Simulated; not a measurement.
# RbF3V, r2SCAN0: a self-consistent calculation at fixed positions

Program: an electronic-structure code (development build), plane waves with its own PAW datasets. The cell is strained, with displaced atoms. It was generated, and needn't be a real material.

## Input

Lengths are in Å, energies in eV and positions fractional. Keys for the starting density, mixing and convergence are left out.

```yaml
crystal:
  lattice:
    - [4.187479, -0.125615, -0.000165]
    - [-0.125615, 4.14524, 0.018182]
    - [-0.000165, 0.018182, 4.079399]
  atoms:
    - { symbol: Rb, position: [0.048132, 0.977709, 0.980113] }
    - { symbol: F, position: [0.494071, 0.449658, 0.008054] }
    - { symbol: F, position: [0.051689, 0.545274, 0.542746] }
    - { symbol: F, position: [0.471594, 0.045419, 0.520677] }
    - { symbol: V, position: [0.487532, 0.486745, 0.527236], spin: 2.0 }
kpoints:
  mp_grid: { grid: [3, 3, 3], shift: [0, 0, 0] }
magnetization:
  spin_polarized: true
scf:
  occupations: { method: fermi_dirac, width: 0.0707 }
hamiltonian:
  pseudopotentials: { kind: paw }
  xc: r2scan0
basis:
  ecutwfc: 500
```

## Result

The hybrid ran on the mesh above. Its free energy and density were then corrected to a 4×4×5 mesh, by adding the change that an r2SCAN run showed between the two meshes.

- Free energy: -8627.7823 eV per cell, -1725.5565 eV per atom (its zero depends on the PAW datasets)
- Valence electrons: 43
- k-points at the start of the run: 14
- Spin: collinear
- Total spin moment of the cell: about 3.0 μB

Electrons near each atom are the smooth valence density's integral over a sphere (radii in Å: Rb 1.40, F 0.96, V 1.40). The spheres may overlap, only waves up to 11 Å⁻¹ are summed, and the values aren't ionic charges. The spin moments are the program's own, from other spheres that don't overlap.

| Atom | Electrons | Spin moment, μB |
|---|---|---|
| Rb 1 | 7.52 | 0.00 |
| F 2 | 6.82 | 0.03 |
| F 3 | 6.83 | 0.03 |
| F 4 | 6.84 | 0.04 |
| V 5 | 12.82 | 2.04 |

Long-wave Fourier components of the smooth valence density, as its integral over the cell times exp(-iG·r), in electrons:

| h k l | d, Å | Re | Im |
|---|---|---|---|
| 1 0 0 | 4.182 | -10.9 | -5.90 |
| 0 1 0 | 4.139 | -10.2 | -1.99 |
| 0 0 1 | 4.079 | -10.1 | 4.55 |
| 1 -1 0 | 3.035 | 7.11 | -5.68 |
| 1 0 1 | 2.921 | 7.64 | 1.95 |
| 1 0 -1 | 2.920 | 5.97 | 1.89 |
| 0 1 1 | 2.918 | 6.47 | -1.78 |
| 0 1 -1 | 2.893 | 6.89 | 0.94 |
| 1 1 0 | 2.857 | 7.12 | 6.26 |
| 1 -1 -1 | 2.442 | 8.93 | -0.09 |
| 1 -1 1 | 2.428 | 9.52 | -1.11 |
| 1 1 1 | 2.347 | 7.91 | -3.39 |
| 1 1 -1 | 2.333 | 9.52 | -2.68 |
| 2 0 0 | 2.091 | 19.4 | -1.02 |

This state isn't known to be the ground state. A hybrid can settle in a wrong state on a partly filled d or f shell, so these values are doubtful.
